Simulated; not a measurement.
# Br, PBE: a self-consistent calculation at fixed positions

Program: an electronic-structure code (development build), plane waves with its own PAW datasets. The system is an isolated atom, molecule or cluster in a periodic box.

## Input

Lengths are in Å, energies in eV and positions fractional. Keys for the starting density, mixing and convergence are left out.

```yaml
crystal:
  lattice:
    - [6.280278, 0.0, 0.0]
    - [0.0, 8.942796, 0.0]
    - [0.0, 0.0, 6.355244]
  atoms:
    - { symbol: Br, position: [0.532842, 0.366998, 0.241871] }
kpoints:
  mp_grid: { grid: [1, 1, 1], shift: [0.0, 0.0, 0.0] }
magnetization:
  spin_polarized: false
scf:
  occupations: { method: fermi_dirac }
  lower_state_search: "off"
hamiltonian:
  pseudopotentials: { kind: paw }
  xc: pbe
basis:
  ecutwfc: 420
```

## Result

- Free energy: -2781.7799 eV per cell, -2781.7799 eV per atom (its zero depends on the PAW datasets)
- Energy extrapolated to zero smearing: -2781.6448 eV per cell
- Valence electrons: 7
- k-points at the start of the run: 1
- Spin: not polarised

Electrons near each atom are the smooth valence density's integral over a sphere (radii in Å: Br 1.40). The spheres may overlap, only waves up to 11 Å⁻¹ are summed, and the values aren't ionic charges.

| Atom | Electrons |
|---|---|
| Br 1 | 5.71 |

Long-wave Fourier components of the smooth valence density, as its integral over the cell times exp(-iG·r), in electrons:

| h k l | d, Å | Re | Im |
|---|---|---|---|
| 0 1 0 | 8.943 | -4.22 | -4.66 |
| 0 0 1 | 6.355 | 0.29 | -5.67 |
| 1 0 0 | 6.280 | -5.54 | 1.16 |
| 0 1 1 | 5.180 | -3.96 | 3.23 |
| 0 1 -1 | 5.180 | 3.61 | -3.62 |
| 1 1 0 | 5.139 | 4.12 | 3.00 |
| 1 -1 0 | 5.139 | 2.57 | -4.40 |
| 0 2 0 | 4.471 | -0.46 | 4.57 |
| 1 0 1 | 4.467 | 0.71 | 4.55 |
| 1 0 -1 | 4.467 | -1.17 | -4.45 |
| 1 1 1 | 3.996 | 2.61 | -3.23 |
| 1 1 -1 | 3.996 | -2.27 | 3.48 |
| 1 -1 1 | 3.996 | -3.47 | -2.27 |
| 1 -1 -1 | 3.996 | 3.69 | 1.91 |

This state isn't known to be the ground state.
